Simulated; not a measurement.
# O2, HSE06: a self-consistent calculation at fixed positions

Program: an electronic-structure code (development build), plane waves with its own PAW datasets. The cell is a crystal's, with a point defect. It was generated, and needn't be a real material.

## Input

Lengths are in Å, energies in eV and positions fractional. Keys for the starting density, mixing and convergence are left out.

```yaml
crystal:
  lattice:
    - [0.001072, 2.487986, 2.378135]
    - [2.396816, -0.010427, 2.389634]
    - [2.399109, 2.501778, -0.01272]
  atoms:
    - { symbol: O, position: [0.25697, 0.225567, 0.32419] }
    - { symbol: O, position: [0.689382, 0.75507, 0.76996] }
kpoints:
  mp_grid: { grid: [4, 4, 4], shift: [0, 0, 0] }
magnetization:
  spin_polarized: false
scf:
  occupations: { method: fermi_dirac }
hamiltonian:
  pseudopotentials: { kind: paw }
  xc: hse06
basis:
  ecutwfc: 420
```

## Result

The hybrid ran on the mesh above. Its free energy and density were then corrected to a 6×6×6 mesh, by adding the change that a PBE run showed between the two meshes.

- Free energy: -1121.1794 eV per cell, -560.5897 eV per atom (its zero depends on the PAW datasets)
- Valence electrons: 12
- k-points at the start of the run: 36
- Spin: not polarised

Electrons near each atom are the smooth valence density's integral over a sphere (radii in Å: O 0.95). The spheres may overlap, only waves up to 11 Å⁻¹ are summed, and the values aren't ionic charges.

| Atom | Electrons |
|---|---|
| O 1 | 4.99 |
| O 2 | 4.99 |

Long-wave Fourier components of the smooth valence density, as its integral over the cell times exp(-iG·r), in electrons:

| h k l | d, Å | Re | Im |
|---|---|---|---|
| 0 0 1 | 2.814 | -1.31 | 0.40 |
| 0 1 0 | 2.811 | 0.75 | 0.05 |
| 1 1 1 | 2.795 | 2.26 | -0.15 |
| 1 0 0 | 2.793 | -1.66 | -0.28 |
| 1 0 1 | 2.500 | -6.74 | 0.86 |
| 0 1 1 | 2.397 | -6.55 | 1.57 |
| 1 1 0 | 2.390 | -6.55 | -1.53 |
| 0 1 -1 | 1.736 | 4.22 | 1.57 |
| 1 1 2 | 1.732 | 3.72 | -1.41 |
| 1 -1 0 | 1.729 | 4.33 | 0.47 |
| 2 1 1 | 1.719 | 3.82 | 0.39 |
| 1 0 -1 | 1.693 | 3.75 | 1.88 |
| 1 2 1 | 1.692 | 4.06 | -0.02 |
| 1 0 2 | 1.500 | 1.66 | -0.75 |

A later search on this cell and these settings reached a state 15 meV per atom lower, so the state above isn't the ground state.
